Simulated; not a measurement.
# PbGe4Cd9, a composed functional: a self-consistent calculation at fixed positions

Program: an electronic-structure code (development build), plane waves with its own PAW datasets. The cell is a known structure type with other elements put in, at an estimated volume. It was generated, and needn't be a real material.

## Input

Lengths are in Å, energies in eV and positions fractional. Keys for the starting density, mixing and convergence are left out.

```yaml
crystal:
  lattice:
    - [4.566731, 7.133648, 0.0]
    - [4.566731, -7.133648, 0.0]
    - [6.698462, 0.0, -5.237183]
  atoms:
    - { symbol: Pb, position: [0.0, 0.0, 0.0] }
    - { symbol: Ge, position: [0.3079, 0.6921, 0.0] }
    - { symbol: Cd, position: [0.865, 0.721, 0.512] }
    - { symbol: Cd, position: [0.279, 0.135, 0.488] }
    - { symbol: Ge, position: [0.6109, 0.1937, 0.3129] }
    - { symbol: Ge, position: [0.8063, 0.3891, 0.6871] }
    - { symbol: Cd, position: [0.755, 0.245, 0.0] }
    - { symbol: Ge, position: [0.9873, 0.0127, 0.5] }
    - { symbol: Cd, position: [0.144, 0.298, 0.157] }
    - { symbol: Cd, position: [0.702, 0.856, 0.843] }
    - { symbol: Cd, position: [0.446, 0.084, 0.846] }
    - { symbol: Cd, position: [0.916, 0.554, 0.154] }
    - { symbol: Cd, position: [0.488, 0.854, 0.644] }
    - { symbol: Cd, position: [0.146, 0.512, 0.356] }
kpoints:
  mp_grid: { grid: [4, 4, 4], shift: [0.0, 0.0, 0.0] }
magnetization:
  spin_polarized: false
scf:
  occupations: { method: fermi_dirac }
  lower_state_search: "off"
hamiltonian:
  pseudopotentials: { kind: paw }
  xc: { exchange: { slater: 0.54, b88: 0.46 }, correlation: pbe }
basis:
  ecutwfc: 420
```

## Result

- Free energy: -102079.0446 eV per cell, -7291.3603 eV per atom (its zero depends on the PAW datasets)
- Energy extrapolated to zero smearing: -102078.9644 eV per cell
- Valence electrons: 250
- k-points at the start of the run: 24
- Spin: not polarised

Electrons near each atom are the smooth valence density's integral over a sphere (radii in Å: Pb 1.40, Ge 1.40, Cd 1.40). The spheres may overlap, only waves up to 11 Å⁻¹ are summed, and the values aren't ionic charges.

| Atom | Electrons |
|---|---|
| Pb 1 | 11.99 |
| Ge 2 | 14.77 |
| Cd 3 | 19.14 |
| Cd 4 | 19.14 |
| Ge 5 | 14.05 |
| Ge 6 | 14.05 |
| Cd 7 | 19.27 |
| Ge 8 | 14.85 |
| Cd 9 | 19.27 |
| Cd 10 | 19.27 |
| Cd 11 | 19.08 |
| Cd 12 | 19.08 |
| Cd 13 | 19.28 |
| Cd 14 | 19.28 |

Long-wave Fourier components of the smooth valence density, as its integral over the cell times exp(-iG·r), in electrons:

| h k l | d, Å | Re | Im |
|---|---|---|---|
| 0 1 1 | 7.163 | -34.9 | 35.1 |
| 1 0 1 | 7.163 | -34.9 | -35.1 |
| 1 -1 0 | 7.134 | -30.2 | -0.35 |
| 0 0 1 | 5.237 | 1.76 | 0.00 |
| 0 1 0 | 5.234 | 20.1 | -13.0 |
| 1 0 0 | 5.234 | 20.1 | 13.0 |
| 1 1 1 | 4.230 | 52.1 | 0.00 |
| 1 -1 1 | 4.222 | -26.6 | 22.2 |
| 1 -1 -1 | 4.222 | -26.6 | 22.2 |
| 1 1 2 | 4.141 | -11.5 | 0.00 |
| 1 -2 -1 | 4.124 | -5.62 | -18.6 |
| 2 -1 1 | 4.124 | -5.62 | -18.6 |
| 0 1 2 | 3.642 | 30.9 | 33.5 |
| 1 0 2 | 3.642 | 30.9 | -33.5 |

This state isn't known to be the ground state.
